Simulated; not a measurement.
# NaMnZr2Cl11, a composed functional: a self-consistent calculation at fixed positions

Program: an electronic-structure code (development build), plane waves with its own PAW datasets. The cell is a known structure type with other elements put in, then strained and with its atoms displaced. It was generated, and needn't be a real material.

## Input

Lengths are in Å, energies in eV and positions fractional. Keys for the starting density, mixing and convergence are left out.

```yaml
crystal:
  lattice:
    - [5.399955, 4.090431, -0.044213]
    - [5.476207, -4.1932, 0.024815]
    - [4.103331, 0.032378, -8.352309]
  atoms:
    - { symbol: Na, position: [0.009686, 0.019046, 0.971105] }
    - { symbol: Mn, position: [0.965252, 0.003939, 0.501664] }
    - { symbol: Zr, position: [0.470617, 0.515255, 0.766111] }
    - { symbol: Zr, position: [0.49386, 0.499626, 0.250561] }
    - { symbol: Cl, position: [0.512424, 0.477284, 0.503697] }
    - { symbol: Cl, position: [0.321602, 0.656775, 0.990772] }
    - { symbol: Cl, position: [0.669134, 0.346698, 0.0008] }
    - { symbol: Cl, position: [0.243919, 0.242469, 0.365775] }
    - { symbol: Cl, position: [0.760488, 0.765643, 0.649765] }
    - { symbol: Cl, position: [0.261345, 0.239287, 0.879236] }
    - { symbol: Cl, position: [0.734466, 0.739124, 0.101787] }
    - { symbol: Cl, position: [0.228536, 0.798354, 0.666694] }
    - { symbol: Cl, position: [0.199898, 0.783226, 0.322935] }
    - { symbol: Cl, position: [0.750491, 0.190206, 0.314387] }
    - { symbol: Cl, position: [0.820977, 0.24537, 0.670756] }
kpoints:
  mp_grid: { grid: [3, 3, 2], shift: [0.0, 0.5, 0.5] }
magnetization:
  spin_polarized: false
scf:
  occupations: { method: fermi_dirac }
  lower_state_search: "off"
hamiltonian:
  pseudopotentials: { kind: paw }
  xc:
    exchange: { pbe: { weight: 1.0, kappa: 0.869, mu: 0.2327 } }
    correlation: pbe
basis:
  ecutwfc: 420
```

## Result

- Free energy: -25709.8788 eV per cell, -1713.9919 eV per atom (its zero depends on the PAW datasets)
- Energy extrapolated to zero smearing: -25709.7432 eV per cell
- Valence electrons: 125
- k-points at the start of the run: 9
- Spin: not polarised

Electrons near each atom are the smooth valence density's integral over a sphere (radii in Å: Na 1.40, Mn 1.40, Zr 1.40, Cl 1.28). The spheres may overlap, only waves up to 11 Å⁻¹ are summed, and the values aren't ionic charges.

| Atom | Electrons |
|---|---|
| Na 1 | 8.35 |
| Mn 2 | 14.28 |
| Zr 3 | 10.06 |
| Zr 4 | 10.10 |
| Cl 5 | 6.41 |
| Cl 6 | 6.33 |
| Cl 7 | 6.28 |
| Cl 8 | 6.25 |
| Cl 9 | 6.30 |
| Cl 10 | 6.29 |
| Cl 11 | 6.28 |
| Cl 12 | 6.30 |
| Cl 13 | 6.26 |
| Cl 14 | 6.29 |
| Cl 15 | 6.23 |

Long-wave Fourier components of the smooth valence density, as its integral over the cell times exp(-iG·r), in electrons:

| h k l | d, Å | Re | Im |
|---|---|---|---|
| 0 0 1 | 8.344 | -8.22 | 2.60 |
| 0 1 0 | 6.389 | -4.33 | -1.24 |
| 1 0 0 | 6.238 | -4.57 | 0.37 |
| 0 1 1 | 5.927 | -12.2 | 1.63 |
| 1 0 1 | 5.904 | -8.26 | 0.32 |
| 1 1 1 | 5.371 | -6.79 | -3.95 |
| 1 1 0 | 4.875 | 52.1 | 1.72 |
| 0 1 -1 | 4.506 | -7.16 | -0.05 |
| 1 0 -1 | 4.410 | -8.90 | -5.25 |
| 1 1 2 | 4.226 | 3.77 | 3.09 |
| 0 0 2 | 4.172 | 6.30 | 3.83 |
| 1 -1 0 | 4.141 | 36.1 | 3.67 |
| 1 0 2 | 4.069 | 41.1 | 3.51 |
| 0 1 2 | 4.043 | 38.3 | 0.06 |

This state isn't known to be the ground state.
